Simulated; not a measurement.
# IAs, PBE: a self-consistent calculation at fixed positions

Program: an electronic-structure code (development build), plane waves with its own PAW datasets. The cell is a known structure type with other elements put in, at an estimated volume. It was generated, and needn't be a real material.

## Input

Lengths are in Å, energies in eV and positions fractional. Keys for the starting density, mixing and convergence are left out.

```yaml
crystal:
  lattice:
    - [0.0, 3.316846, 3.316846]
    - [3.316846, 0.0, 3.316846]
    - [3.316846, 3.316846, 0.0]
  atoms:
    - { symbol: I, position: [0.5, 0.5, 0.5] }
    - { symbol: As, position: [0.0, 0.0, 0.0] }
kpoints:
  mp_grid: { grid: [5, 5, 5], shift: [0.0, 0.0, 0.0] }
magnetization:
  spin_polarized: false
scf:
  occupations: { method: fermi_dirac, width: 0.1022 }
  lower_state_search: "off"
hamiltonian:
  pseudopotentials: { kind: paw }
  xc: pbe
basis:
  ecutwfc: 420
```

## Result

- Free energy: -12367.7020 eV per cell, -6183.8510 eV per atom (its zero depends on the PAW datasets)
- Energy extrapolated to zero smearing: -12367.6737 eV per cell
- Valence electrons: 32
- k-points at the start of the run: 10
- Spin: not polarised

Electrons near each atom are the smooth valence density's integral over a sphere (radii in Å: I 1.40, As 1.40). The spheres may overlap, only waves up to 11 Å⁻¹ are summed, and the values aren't ionic charges.

| Atom | Electrons |
|---|---|
| I 1 | 14.87 |
| As 2 | 13.49 |

Long-wave Fourier components of the smooth valence density, as its integral over the cell times exp(-iG·r), in electrons:

| h k l | d, Å | Re | Im |
|---|---|---|---|
| 0 0 1 | 3.830 | -0.61 | 0.00 |
| 0 1 0 | 3.830 | -0.61 | 0.00 |
| 1 0 0 | 3.830 | -0.61 | 0.00 |
| 1 1 1 | 3.830 | -0.61 | 0.00 |
| 0 1 1 | 3.317 | 21.4 | 0.00 |
| 1 0 1 | 3.317 | 21.4 | 0.00 |
| 1 1 0 | 3.317 | 21.4 | 0.00 |
| 0 1 -1 | 2.345 | 16.1 | 0.00 |
| 1 0 -1 | 2.345 | 16.1 | 0.00 |
| 1 1 2 | 2.345 | 16.1 | 0.00 |
| 1 2 1 | 2.345 | 16.1 | 0.00 |
| 1 -1 0 | 2.345 | 16.1 | 0.00 |
| 2 1 1 | 2.345 | 16.1 | 0.00 |
| 0 1 2 | 2.000 | 0.68 | 0.00 |

This state isn't known to be the ground state.
